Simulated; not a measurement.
# La3Sn, r2SCAN: a self-consistent calculation at fixed positions

Program: an electronic-structure code (development build), plane waves with its own PAW datasets. The cell is a known structure type with other elements put in, at an estimated volume. It was generated, and needn't be a real material.

## Input

Lengths are in Å, energies in eV and positions fractional. Keys for the starting density, mixing and convergence are left out.

```yaml
crystal:
  lattice:
    - [5.053567, 0.0, 0.0]
    - [0.0, 5.053567, 0.0]
    - [0.0, 0.0, 5.053567]
  atoms:
    - { symbol: La, position: [0.0, 0.5, 0.5] }
    - { symbol: La, position: [0.5, 0.0, 0.5] }
    - { symbol: La, position: [0.5, 0.5, 0.0] }
    - { symbol: Sn, position: [0.0, 0.0, 0.0] }
kpoints:
  mp_grid: { grid: [4, 4, 4], shift: [0.5, 0.5, 0.5] }
magnetization:
  spin_polarized: false
scf:
  occupations: { method: gaussian, width: 0.0127 }
  lower_state_search: "off"
hamiltonian:
  pseudopotentials: { kind: paw }
  xc: r2scan
basis:
  ecutwfc: 500
```

## Result

- Free energy: -24834.9013 eV per cell, -6208.7253 eV per atom (its zero depends on the PAW datasets)
- Energy extrapolated to zero smearing: -24834.8989 eV per cell
- Valence electrons: 47
- k-points at the start of the run: 4
- Spin: not polarised

Electrons near each atom are the smooth valence density's integral over a sphere (radii in Å: La 1.40, Sn 1.40). The spheres may overlap, only waves up to 11 Å⁻¹ are summed, and the values aren't ionic charges.

| Atom | Electrons |
|---|---|
| La 1 | 8.28 |
| La 2 | 8.28 |
| La 3 | 8.28 |
| Sn 4 | 12.28 |

Long-wave Fourier components of the smooth valence density, as its integral over the cell times exp(-iG·r), in electrons:

| h k l | d, Å | Re | Im |
|---|---|---|---|
| 0 0 1 | 5.054 | 3.97 | 0.00 |
| 0 1 0 | 5.054 | 3.97 | 0.00 |
| 1 0 0 | 5.054 | 3.97 | 0.00 |
| 0 1 1 | 3.573 | 4.33 | 0.00 |
| 0 1 -1 | 3.573 | 4.33 | 0.00 |
| 1 0 1 | 3.573 | 4.33 | 0.00 |
| 1 0 -1 | 3.573 | 4.33 | 0.00 |
| 1 1 0 | 3.573 | 4.33 | 0.00 |
| 1 -1 0 | 3.573 | 4.33 | 0.00 |
| 1 1 1 | 2.918 | 19.1 | 0.00 |
| 1 1 -1 | 2.918 | 19.1 | 0.00 |
| 1 -1 1 | 2.918 | 19.1 | 0.00 |
| 1 -1 -1 | 2.918 | 19.1 | 0.00 |
| 0 0 2 | 2.527 | 15.3 | 0.00 |

This state isn't known to be the ground state.
